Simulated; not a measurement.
# Ti4C4O12, PBE +U: a self-consistent calculation at fixed positions

Program: an electronic-structure code (development build), plane waves with its own PAW datasets. The cell is a known structure type with other elements put in, at an estimated volume. It was generated, and needn't be a real material.

## Input

Lengths are in Å, energies in eV and positions fractional. Keys for the starting density, mixing and convergence are left out.

```yaml
crystal:
  lattice:
    - [2.36694811, 1.36655499, 5.04181351]
    - [-2.36694811, 4.09967494, 0.0]
    - [7.10084432, -1.36655499, -5.04181351]
  atoms:
    - { symbol: Ti, position: [0.0, 0.0, 0.0], spin: 1.0 }
    - { symbol: Ti, position: [0.5, 0.0, 0.5], spin: -1.0 }
    - { symbol: Ti, position: [0.0, 0.5, 0.5], spin: 1.0 }
    - { symbol: Ti, position: [0.5, 0.5, 0.0], spin: -1.0 }
    - { symbol: C, position: [0.0, 0.75, 0.25], spin: 0.0 }
    - { symbol: C, position: [0.5, 0.75, 0.75], spin: 0.0 }
    - { symbol: C, position: [0.0, 0.25, 0.75], spin: 0.0 }
    - { symbol: C, position: [0.5, 0.25, 0.25], spin: 0.0 }
    - { symbol: O, position: [0.36005, 0.4701, 0.61005], spin: 0.0 }
    - { symbol: O, position: [0.86005, 0.4701, 0.11005], spin: 0.0 }
    - { symbol: O, position: [0.13995, 0.75, 0.38995], spin: 0.0 }
    - { symbol: O, position: [0.63995, 0.75, 0.88995], spin: 0.0 }
    - { symbol: O, position: [0.0, 0.0299, 0.25], spin: 0.0 }
    - { symbol: O, position: [0.5, 0.0299, 0.75], spin: 0.0 }
    - { symbol: O, position: [0.13995, 0.5299, 0.88995], spin: 0.0 }
    - { symbol: O, position: [0.63995, 0.5299, 0.38995], spin: 0.0 }
    - { symbol: O, position: [0.36005, 0.25, 0.11005], spin: 0.0 }
    - { symbol: O, position: [0.86005, 0.25, 0.61005], spin: 0.0 }
    - { symbol: O, position: [0.0, 0.9701, 0.75], spin: 0.0 }
    - { symbol: O, position: [0.5, 0.9701, 0.25], spin: 0.0 }
kpoints:
  mp_grid: { grid: [3, 5, 3], shift: [0.5, 0.0, 0.5] }
magnetization:
  spin_polarized: true
scf:
  occupations: { method: gaussian, width: 0.0723 }
hamiltonian:
  pseudopotentials: { kind: paw }
  xc: pbe
  hubbard:
    projectors: all-electron-ortho-atomic
    sites: [{ species: Ti, l: d, u: 2.12, j: 0.77 }]
basis:
  ecutwfc: 420
```

## Result

- Free energy: -17812.7078 eV per cell, -890.6354 eV per atom (its zero depends on the PAW datasets)
- Energy extrapolated to zero smearing: -17812.7078 eV per cell
- Valence electrons: 136
- k-points at the start of the run: 23
- Spin: collinear
- Total spin moment of the cell: about 0.0 μB

Electrons near each atom are the smooth valence density's integral over a sphere (radii in Å: Ti 1.40, C 1.06, O 0.95). The spheres may overlap, only waves up to 11 Å⁻¹ are summed, and the values aren't ionic charges. The spin moments are the program's own, from other spheres that don't overlap.

| Atom | Electrons | Spin moment, μB |
|---|---|---|
| Ti 1 | 11.18 | 1.28 |
| Ti 2 | 11.18 | -1.28 |
| Ti 3 | 11.18 | 1.28 |
| Ti 4 | 11.18 | -1.28 |
| C 5 | 5.53 | 0.01 |
| C 6 | 5.53 | -0.01 |
| C 7 | 5.53 | 0.01 |
| C 8 | 5.53 | -0.01 |
| O 9 | 5.96 | -0.01 |
| O 10 | 5.96 | 0.01 |
| O 11 | 5.96 | 0.01 |
| O 12 | 5.96 | -0.01 |
| O 13 | 5.96 | -0.01 |
| O 14 | 5.96 | 0.01 |
| O 15 | 5.96 | 0.01 |
| O 16 | 5.96 | -0.01 |
| O 17 | 5.96 | -0.01 |
| O 18 | 5.96 | 0.01 |
| O 19 | 5.96 | -0.01 |
| O 20 | 5.96 | 0.01 |

Long-wave Fourier components of the smooth valence density, as its integral over the cell times exp(-iG·r), in electrons:

| h k l | d, Å | Re | Im |
|---|---|---|---|
| 0 0 2 | 3.604 | 11.5 | 0.00 |
| 1 -1 1 | 3.604 | 11.5 | 0.00 |
| 1 1 -1 | 3.604 | 11.5 | 0.00 |
| 1 1 -3 | 2.780 | 45.8 | 0.00 |
| 1 -1 -1 | 2.780 | 45.8 | 0.00 |
| 2 0 0 | 2.780 | 45.8 | 0.00 |
| 2 0 -2 | 2.521 | -27.8 | 0.00 |
| 0 2 -2 | 2.367 | 10.2 | 0.00 |
| 1 -1 3 | 2.367 | 10.2 | 0.00 |
| 1 1 1 | 2.367 | 10.2 | 0.00 |
| 0 1 -4 | 2.143 | 30.9 | 0.00 |
| 0 1 2 | 2.143 | -30.9 | 0.00 |
| 1 -2 1 | 2.143 | 30.9 | 0.00 |
| 1 2 -3 | 2.143 | -30.9 | 0.00 |

This state isn't known to be the ground state.
